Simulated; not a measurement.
# K2H2Br2, PBE: a self-consistent calculation at fixed positions

Program: an electronic-structure code (development build), plane waves with its own PAW datasets. The cell is a known structure type with other elements put in, then strained and with its atoms displaced. It was generated, and needn't be a real material.

## Input

Lengths are in Å, energies in eV and positions fractional. Keys for the starting density, mixing and convergence are left out.

```yaml
crystal:
  lattice:
    - [4.632072, -0.072066, 0.027664]
    - [-0.072066, 4.601634, 0.119151]
    - [0.045023, 0.193921, 7.568493]
  atoms:
    - { symbol: K, position: [0.007786, 0.496387, 0.178088] }
    - { symbol: K, position: [0.493631, 0.998002, 0.831548] }
    - { symbol: H, position: [0.998985, 0.009041, 0.999789] }
    - { symbol: H, position: [0.495388, 0.503847, 0.997023] }
    - { symbol: Br, position: [0.011271, 0.507553, 0.665201] }
    - { symbol: Br, position: [0.49786, 0.989946, 0.335699] }
kpoints:
  mp_grid: { grid: [4, 4, 3], shift: [0.5, 0.5, 0.5] }
magnetization:
  spin_polarized: false
scf:
  occupations: { method: fermi_dirac }
  lower_state_search: "off"
hamiltonian:
  pseudopotentials: { kind: paw }
  xc: pbe
basis:
  ecutwfc: 420
```

## Result

- Free energy: -8674.7771 eV per cell, -1445.7962 eV per atom (its zero depends on the PAW datasets)
- Energy extrapolated to zero smearing: -8674.6514 eV per cell
- Valence electrons: 34
- k-points at the start of the run: 24
- Spin: not polarised

Electrons near each atom are the smooth valence density's integral over a sphere (radii in Å: K 1.40, H 0.66, Br 1.40). The spheres may overlap, only waves up to 11 Å⁻¹ are summed, and the values aren't ionic charges.

| Atom | Electrons |
|---|---|
| K 1 | 7.83 |
| K 2 | 7.83 |
| H 3 | 0.52 |
| H 4 | 0.52 |
| Br 5 | 5.92 |
| Br 6 | 5.93 |

Long-wave Fourier components of the smooth valence density, as its integral over the cell times exp(-iG·r), in electrons:

| h k l | d, Å | Re | Im |
|---|---|---|---|
| 0 0 1 | 7.561 | 2.98 | -0.19 |
| 1 0 0 | 4.630 | -0.02 | -1.03 |
| 0 1 0 | 4.595 | 0.00 | 0.43 |
| 0 1 1 | 4.020 | 0.17 | 3.31 |
| 1 0 1 | 3.972 | -0.15 | -3.72 |
| 1 0 -1 | 3.926 | -0.46 | 3.55 |
| 0 1 -1 | 3.840 | 0.44 | -3.93 |
| 0 0 2 | 3.780 | -9.15 | 0.47 |
| 1 -1 0 | 3.314 | -16.2 | 0.58 |
| 1 1 0 | 3.211 | -15.6 | -0.04 |
| 1 -1 -1 | 3.067 | -0.94 | -0.08 |
| 1 1 1 | 3.005 | -0.62 | 0.00 |
| 1 -1 1 | 3.005 | 0.02 | 0.20 |
| 0 1 2 | 2.997 | 0.34 | 13.1 |

This state isn't known to be the ground state.
